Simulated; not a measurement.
# N8, PBEsol: a self-consistent calculation at fixed positions

Program: an electronic-structure code (development build), plane waves with its own PAW datasets. The cell is strained, with displaced atoms. It was generated, and needn't be a real material.

## Input

Lengths are in Å, energies in eV and positions fractional. Keys for the starting density, mixing and convergence are left out.

```yaml
crystal:
  lattice:
    - [5.59422697, -0.02980461, -0.01421038]
    - [-0.02980461, 5.67266727, 0.06340861]
    - [-0.01421038, 0.06340861, 5.72964733]
  atoms:
    - { symbol: "N", position: [0.05779809, 0.0421214, 0.0707469] }
    - { symbol: "N", position: [0.44144369, 0.95222218, 0.52547949] }
    - { symbol: "N", position: [0.55972135, 0.42637682, 0.95424954] }
    - { symbol: "N", position: [0.95951406, 0.56668234, 0.44428135] }
    - { symbol: "N", position: [0.95391466, 0.93989234, 0.94568011] }
    - { symbol: "N", position: [0.54219648, 0.04558743, 0.43444144] }
    - { symbol: "N", position: [0.44896021, 0.53368086, 0.05749185] }
    - { symbol: "N", position: [0.03921647, 0.44182639, 0.55754691] }
kpoints:
  mp_grid: { grid: [3, 3, 3], shift: [0.0, 0.5, 0.5] }
magnetization:
  spin_polarized: false
scf:
  occupations: { method: methfessel_paxton, width: 0.2136 }
  lower_state_search: "off"
hamiltonian:
  pseudopotentials: { kind: paw }
  xc: pbesol
basis:
  ecutwfc: 420
```

## Result

- Free energy: -3024.0783 eV per cell, -378.0098 eV per atom (its zero depends on the PAW datasets)
- Energy extrapolated to zero smearing: -3024.0783 eV per cell
- Valence electrons: 40
- k-points at the start of the run: 14
- Spin: not polarised

Electrons near each atom are the smooth valence density's integral over a sphere (radii in Å: N 1.02). The spheres may overlap, only waves up to 11 Å⁻¹ are summed, and the values aren't ionic charges.

| Atom | Electrons |
|---|---|
| N 1 | 5.55 |
| N 2 | 6.26 |
| N 3 | 5.66 |
| N 4 | 5.72 |
| N 5 | 5.55 |
| N 6 | 6.26 |
| N 7 | 5.66 |
| N 8 | 5.72 |

Long-wave Fourier components of the smooth valence density, as its integral over the cell times exp(-iG·r), in electrons:

| h k l | d, Å | Re | Im |
|---|---|---|---|
| 0 0 1 | 5.729 | -0.22 | -1.74 |
| 0 1 0 | 5.671 | 0.45 | -0.29 |
| 1 0 0 | 5.594 | 0.23 | -0.47 |
| 0 1 1 | 4.076 | -0.27 | -1.82 |
| 1 0 -1 | 4.012 | 0.34 | -0.49 |
| 1 -1 0 | 4.004 | -0.41 | -2.16 |
| 1 0 1 | 3.993 | -0.63 | 1.40 |
| 0 1 -1 | 3.986 | -0.81 | 0.22 |
| 1 1 0 | 3.962 | -0.14 | 0.69 |
| 1 -1 -1 | 3.312 | 23.4 | -0.98 |
| 1 1 1 | 3.277 | 23.3 | 1.33 |
| 1 -1 1 | 3.252 | 22.8 | -0.89 |
| 1 1 -1 | 3.240 | 23.2 | 0.97 |
| 0 0 2 | 2.864 | 18.9 | 0.46 |

This state isn't known to be the ground state.
